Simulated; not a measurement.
# As4O6KN3, PBE: a self-consistent calculation at fixed positions

Program: an electronic-structure code (development build), plane waves with its own PAW datasets. The cell is disordered. It was generated, and needn't be a real material.

## Input

Lengths are in Å, energies in eV and positions fractional. Keys for the starting density, mixing and convergence are left out.

```yaml
crystal:
  lattice:
    - [5.041733, 1.527789, 3.786204]
    - [0.513792, 6.844376, 0.646546]
    - [-1.007387, 0.820133, 6.242366]
  atoms:
    - { symbol: As, position: [0.258481, 0.717483, 0.453151] }
    - { symbol: As, position: [0.807037, 0.02855, 0.650163] }
    - { symbol: As, position: [0.644826, 0.554703, 0.027746] }
    - { symbol: As, position: [0.323597, 0.78721, 0.83667] }
    - { symbol: O, position: [0.695035, 0.845233, 0.450919] }
    - { symbol: O, position: [0.842325, 0.590251, 0.247869] }
    - { symbol: O, position: [0.338426, 0.136843, 0.813799] }
    - { symbol: O, position: [0.593599, 0.373811, 0.788745] }
    - { symbol: O, position: [0.784293, 0.292527, 0.292089] }
    - { symbol: O, position: [0.450222, 0.375129, 0.579947] }
    - { symbol: K, position: [0.306818, 0.207235, 0.286342] }
    - { symbol: "N", position: [0.93149, 0.753506, 0.916223] }
    - { symbol: "N", position: [0.074933, 0.455659, 0.741969] }
    - { symbol: "N", position: [0.835441, 0.546801, 0.579545] }
kpoints:
  mp_grid: { grid: [4, 3, 3], shift: [0.0, 0.5, 0.5] }
magnetization:
  spin_polarized: false
scf:
  occupations: { method: fermi_dirac }
  lower_state_search: "off"
hamiltonian:
  pseudopotentials: { kind: paw }
  xc: pbe
basis:
  ecutwfc: 420
```

## Result

- Free energy: -25486.4456 eV per cell, -1820.4604 eV per atom (its zero depends on the PAW datasets)
- Energy extrapolated to zero smearing: -25486.3019 eV per cell
- Valence electrons: 120
- k-points at the start of the run: 19
- Spin: not polarised

Electrons near each atom are the smooth valence density's integral over a sphere (radii in Å: As 1.40, O 0.95, K 1.40, N 1.02). The spheres may overlap, only waves up to 11 Å⁻¹ are summed, and the values aren't ionic charges.

| Atom | Electrons |
|---|---|
| As 1 | 13.63 |
| As 2 | 13.41 |
| As 3 | 13.59 |
| As 4 | 13.47 |
| O 5 | 5.27 |
| O 6 | 5.22 |
| O 7 | 5.28 |
| O 8 | 5.32 |
| O 9 | 5.25 |
| O 10 | 5.23 |
| K 11 | 7.80 |
| N 12 | 4.30 |
| N 13 | 4.22 |
| N 14 | 4.17 |

Long-wave Fourier components of the smooth valence density, as its integral over the cell times exp(-iG·r), in electrons:

| h k l | d, Å | Re | Im |
|---|---|---|---|
| 0 1 0 | 6.459 | -12.9 | 15.5 |
| 0 0 1 | 5.590 | -10.3 | 17.7 |
| 1 0 0 | 5.455 | -12.5 | 6.39 |
| 1 0 1 | 5.232 | -2.51 | -0.23 |
| 1 1 0 | 4.923 | 13.4 | -3.15 |
| 1 1 1 | 4.917 | -13.9 | -10.6 |
| 0 1 1 | 4.337 | -13.4 | 11.7 |
| 0 1 -1 | 4.124 | -6.16 | -7.79 |
| 1 -1 0 | 3.678 | -2.78 | -10.2 |
| 1 -1 1 | 3.544 | 2.20 | -22.0 |
| 1 2 1 | 3.259 | -4.32 | 15.9 |
| 1 0 -1 | 3.250 | -9.90 | 6.00 |
| 0 2 0 | 3.229 | -7.94 | -5.37 |
| 2 1 1 | 3.215 | -7.84 | -1.02 |

This state isn't known to be the ground state.
